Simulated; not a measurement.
# Hg2Cr4O8, PBE: a self-consistent calculation at fixed positions

Program: an electronic-structure code (development build), plane waves with its own PAW datasets. The cell is disordered. It was generated, and needn't be a real material.

## Input

Lengths are in Å, energies in eV and positions fractional. Keys for the starting density, mixing and convergence are left out.

```yaml
crystal:
  lattice:
    - [5.052929, 0.355003, -0.397274]
    - [-0.276151, 5.464009, 1.014958]
    - [1.10006, -0.165212, 5.873232]
  atoms:
    - { symbol: Hg, position: [0.271266, 0.971287, 0.631861] }
    - { symbol: Hg, position: [0.214001, 0.585753, 0.423273] }
    - { symbol: Cr, position: [0.522844, 0.687701, 0.943797] }
    - { symbol: Cr, position: [0.297427, 0.260104, 0.946654] }
    - { symbol: Cr, position: [0.809522, 0.096438, 0.923902] }
    - { symbol: Cr, position: [0.578142, 0.25533, 0.314417] }
    - { symbol: O, position: [0.874603, 0.421948, 0.645767] }
    - { symbol: O, position: [0.906236, 0.749461, 0.710669] }
    - { symbol: O, position: [0.53268, 0.444725, 0.631333] }
    - { symbol: O, position: [0.940778, 0.930743, 0.28896] }
    - { symbol: O, position: [0.761572, 0.643096, 0.246759] }
    - { symbol: O, position: [0.297508, 0.919783, 0.190063] }
    - { symbol: O, position: [0.869568, 0.073947, 0.543595] }
    - { symbol: O, position: [0.978349, 0.406157, 0.174532] }
kpoints:
  mp_grid: { grid: [4, 3, 3], shift: [0.0, 0.0, 0.0] }
magnetization:
  spin_polarized: false
scf:
  occupations: { method: fermi_dirac }
  lower_state_search: "off"
hamiltonian:
  pseudopotentials: { kind: paw }
  xc: pbe
basis:
  ecutwfc: 420
```

## Result

- Free energy: -45647.0516 eV per cell, -3260.5037 eV per atom (its zero depends on the PAW datasets)
- Energy extrapolated to zero smearing: -45646.7626 eV per cell
- Valence electrons: 144
- k-points at the start of the run: 19
- Spin: not polarised

Electrons near each atom are the smooth valence density's integral over a sphere (radii in Å: Hg 1.40, Cr 1.40, O 0.95). The spheres may overlap, only waves up to 11 Å⁻¹ are summed, and the values aren't ionic charges.

| Atom | Electrons |
|---|---|
| Hg 1 | 18.83 |
| Hg 2 | 18.78 |
| Cr 3 | 12.99 |
| Cr 4 | 13.18 |
| Cr 5 | 13.00 |
| Cr 6 | 13.07 |
| O 7 | 5.42 |
| O 8 | 5.45 |
| O 9 | 5.48 |
| O 10 | 5.37 |
| O 11 | 5.37 |
| O 12 | 5.48 |
| O 13 | 5.44 |
| O 14 | 5.44 |

Long-wave Fourier components of the smooth valence density, as its integral over the cell times exp(-iG·r), in electrons:

| h k l | d, Å | Re | Im |
|---|---|---|---|
| 0 0 1 | 5.884 | -8.28 | 1.78 |
| 0 1 0 | 5.507 | 3.01 | -3.37 |
| 1 0 0 | 5.053 | -4.15 | -11.1 |
| 0 1 1 | 4.343 | 4.33 | 4.53 |
| 1 0 1 | 4.048 | -7.20 | 12.0 |
| 0 1 -1 | 3.761 | 5.84 | -19.8 |
| 1 -1 0 | 3.742 | -1.91 | -4.13 |
| 1 1 0 | 3.705 | 13.6 | 2.33 |
| 1 0 -1 | 3.649 | -12.1 | 13.0 |
| 1 1 1 | 3.413 | 2.95 | -11.3 |
| 1 -1 -1 | 3.186 | 18.0 | 6.24 |
| 1 -1 1 | 3.130 | 17.7 | 25.9 |
| 0 0 2 | 2.942 | 4.06 | 6.36 |
| 1 1 -1 | 2.916 | -26.3 | -8.99 |

This state isn't known to be the ground state.
